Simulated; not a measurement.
# YI, revPBE0: a self-consistent calculation at fixed positions

Program: an electronic-structure code (development build), plane waves with its own PAW datasets. The cell is a known structure type with other elements put in, at an estimated volume. It was generated, and needn't be a real material.

## Input

Lengths are in Å, energies in eV and positions fractional. Keys for the starting density, mixing and convergence are left out.

```yaml
crystal:
  lattice:
    - [0.0, 3.114706, 3.114706]
    - [3.114706, 0.0, 3.114706]
    - [3.114706, 3.114706, 0.0]
  atoms:
    - { symbol: "Y", position: [0.0, 0.0, 0.0] }
    - { symbol: I, position: [0.5, 0.5, 0.5] }
kpoints:
  mp_grid: { grid: [3, 3, 3], shift: [0, 0, 0] }
magnetization:
  spin_polarized: false
scf:
  occupations: { method: fermi_dirac }
hamiltonian:
  pseudopotentials: { kind: paw }
  xc: revpbe0
basis:
  ecutwfc: 420
```

## Result

The hybrid ran on the mesh above. Its free energy and density were then corrected to a 5×5×5 mesh, by adding the change that a revPBE run showed between the two meshes.

- Free energy: -11376.7629 eV per cell, -5688.3814 eV per atom (its zero depends on the PAW datasets)
- Valence electrons: 28
- k-points at the start of the run: 4
- Spin: not polarised

Electrons near each atom are the smooth valence density's integral over a sphere (radii in Å: Y 1.40, I 1.40). The spheres may overlap, only waves up to 11 Å⁻¹ are summed, and the values aren't ionic charges.

| Atom | Electrons |
|---|---|
| Y 1 | 8.85 |
| I 2 | 15.20 |

Long-wave Fourier components of the smooth valence density, as its integral over the cell times exp(-iG·r), in electrons:

| h k l | d, Å | Re | Im |
|---|---|---|---|
| 0 0 1 | 3.597 | -5.31 | 0.00 |
| 0 1 0 | 3.597 | -5.31 | 0.00 |
| 1 0 0 | 3.597 | -5.31 | 0.00 |
| 1 1 1 | 3.597 | -5.31 | 0.00 |
| 0 1 1 | 3.115 | 15.7 | 0.00 |
| 1 0 1 | 3.115 | 15.7 | 0.00 |
| 1 1 0 | 3.115 | 15.7 | 0.00 |
| 0 1 -1 | 2.202 | 10.8 | 0.00 |
| 1 0 -1 | 2.202 | 10.8 | 0.00 |
| 1 1 2 | 2.202 | 10.8 | 0.00 |
| 1 2 1 | 2.202 | 10.8 | 0.00 |
| 1 -1 0 | 2.202 | 10.8 | 0.00 |
| 2 1 1 | 2.202 | 10.8 | 0.00 |
| 0 1 2 | 1.878 | -3.43 | 0.00 |

This state isn't known to be the ground state.
